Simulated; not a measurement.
# KZn4P2Si, r2SCAN: a self-consistent calculation at fixed positions

Program: an electronic-structure code (development build), plane waves with its own PAW datasets. The cell is a crystal's, with a point defect. It was generated, and needn't be a real material.

## Input

Lengths are in Å, energies in eV and positions fractional. Keys for the starting density, mixing and convergence are left out.

```yaml
crystal:
  lattice:
    - [4.098802, 0.095169, -0.03093]
    - [-1.966982, 3.466607, -0.019838]
    - [-0.142066, -2.45761, 10.835194]
  atoms:
    - { symbol: K, position: [0.528102, 0.034818, 0.506395] }
    - { symbol: Zn, position: [0.303753, 0.598321, 0.901553] }
    - { symbol: Zn, position: [0.704614, 0.411175, 0.09975] }
    - { symbol: Zn, position: [0.096654, 0.159541, 0.256376] }
    - { symbol: Zn, position: [0.901836, 0.802508, 0.738538] }
    - { symbol: P, position: [0.234751, 0.478172, 0.709665] }
    - { symbol: P, position: [0.758342, 0.533058, 0.293249] }
    - { symbol: Si, position: [0.00997, 0.009725, 0.994752] }
kpoints:
  mp_grid: { grid: [5, 5, 2], shift: [0.0, 0.0, 0.0] }
magnetization:
  spin_polarized: false
scf:
  occupations: { method: fermi_dirac }
  lower_state_search: "off"
hamiltonian:
  pseudopotentials: { kind: paw }
  xc: r2scan
basis:
  ecutwfc: 500
```

## Result

- Free energy: -17003.6416 eV per cell, -2125.4552 eV per atom (its zero depends on the PAW datasets)
- Energy extrapolated to zero smearing: -17003.6109 eV per cell
- Valence electrons: 71
- k-points at the start of the run: 26
- Spin: not polarised

Electrons near each atom are the smooth valence density's integral over a sphere (radii in Å: K 1.40, Zn 1.40, P 1.39, Si 1.40). The spheres may overlap, only waves up to 11 Å⁻¹ are summed, and the values aren't ionic charges.

| Atom | Electrons |
|---|---|
| K 1 | 7.89 |
| Zn 2 | 11.61 |
| Zn 3 | 11.53 |
| Zn 4 | 11.37 |
| Zn 5 | 11.41 |
| P 6 | 4.89 |
| P 7 | 4.83 |
| Si 8 | 3.35 |

Long-wave Fourier components of the smooth valence density, as its integral over the cell times exp(-iG·r), in electrons:

| h k l | d, Å | Re | Im |
|---|---|---|---|
| 0 0 1 | 10.809 | 10.3 | 0.38 |
| 0 0 2 | 5.404 | -10.8 | -1.00 |
| 0 0 3 | 3.603 | -2.74 | 0.99 |
| 1 0 0 | 3.580 | 5.74 | 1.14 |
| 1 0 -1 | 3.542 | -2.66 | -0.88 |
| 0 1 -1 | 3.498 | 5.80 | 2.66 |
| 1 -1 0 | 3.449 | 7.07 | -2.02 |
| 0 1 0 | 3.417 | -4.85 | 0.23 |
| 1 -1 1 | 3.389 | -3.73 | -0.93 |
| 1 0 1 | 3.270 | 5.29 | -1.54 |
| 0 1 -2 | 3.246 | 5.97 | -1.90 |
| 1 -1 -1 | 3.192 | 7.12 | 1.91 |
| 1 0 -2 | 3.187 | -34.8 | 1.14 |
| 0 1 1 | 3.062 | -34.8 | -0.34 |

This state isn't known to be the ground state.
